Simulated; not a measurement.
# Bi2S2Br2, r2SCAN: a self-consistent calculation at fixed positions

Program: an electronic-structure code (development build), plane waves with its own PAW datasets. The cell is a known structure type with other elements put in, then strained and with its atoms displaced. It was generated, and needn't be a real material.

## Input

Lengths are in Å, energies in eV and positions fractional. Keys for the starting density, mixing and convergence are left out.

```yaml
crystal:
  lattice:
    - [4.406795, -0.077564, 0.050591]
    - [-0.077564, 4.020015, 0.07909]
    - [0.104667, 0.163628, 8.867184]
  atoms:
    - { symbol: Bi, position: [0.948066, 0.501471, 0.144125] }
    - { symbol: Bi, position: [0.514084, 0.009341, 0.85306] }
    - { symbol: S, position: [0.002372, 0.00515, 0.009174] }
    - { symbol: S, position: [0.490239, 0.46767, 0.99322] }
    - { symbol: Br, position: [0.02466, 0.481345, 0.644918] }
    - { symbol: Br, position: [0.486283, 0.969443, 0.347684] }
kpoints:
  mp_grid: { grid: [4, 5, 2], shift: [0.5, 0.5, 0.5] }
magnetization:
  spin_polarized: false
scf:
  occupations: { method: fermi_dirac }
  lower_state_search: "off"
hamiltonian:
  pseudopotentials: { kind: paw }
  xc: r2scan
basis:
  ecutwfc: 500
```

## Result

- Free energy: -32218.7238 eV per cell, -5369.7873 eV per atom (its zero depends on the PAW datasets)
- Energy extrapolated to zero smearing: -32218.7230 eV per cell
- Valence electrons: 56
- k-points at the start of the run: 20
- Spin: not polarised

Electrons near each atom are the smooth valence density's integral over a sphere (radii in Å: Bi 1.40, S 1.32, Br 1.40). The spheres may overlap, only waves up to 11 Å⁻¹ are summed, and the values aren't ionic charges.

| Atom | Electrons |
|---|---|
| Bi 1 | 12.99 |
| Bi 2 | 12.94 |
| S 3 | 5.85 |
| S 4 | 5.88 |
| Br 5 | 5.99 |
| Br 6 | 6.00 |

Long-wave Fourier components of the smooth valence density, as its integral over the cell times exp(-iG·r), in electrons:

| h k l | d, Å | Re | Im |
|---|---|---|---|
| 0 0 1 | 8.860 | 19.8 | -0.12 |
| 0 0 2 | 4.430 | -0.01 | -0.35 |
| 1 0 0 | 4.404 | -0.54 | 2.92 |
| 0 1 0 | 4.016 | 0.01 | -1.07 |
| 1 0 1 | 3.982 | 1.74 | -5.98 |
| 1 0 -1 | 3.906 | -2.29 | 11.5 |
| 0 1 1 | 3.712 | 1.60 | 7.08 |
| 0 1 -1 | 3.606 | -1.36 | -9.44 |
| 1 0 2 | 3.162 | 2.29 | -22.9 |
| 1 0 -2 | 3.086 | -0.98 | 20.7 |
| 0 1 2 | 3.034 | -0.79 | 19.6 |
| 1 -1 0 | 3.024 | -15.6 | -1.61 |
| 0 0 3 | 2.953 | -3.82 | -0.12 |
| 0 1 -2 | 2.920 | -0.15 | -19.9 |

This state isn't known to be the ground state.
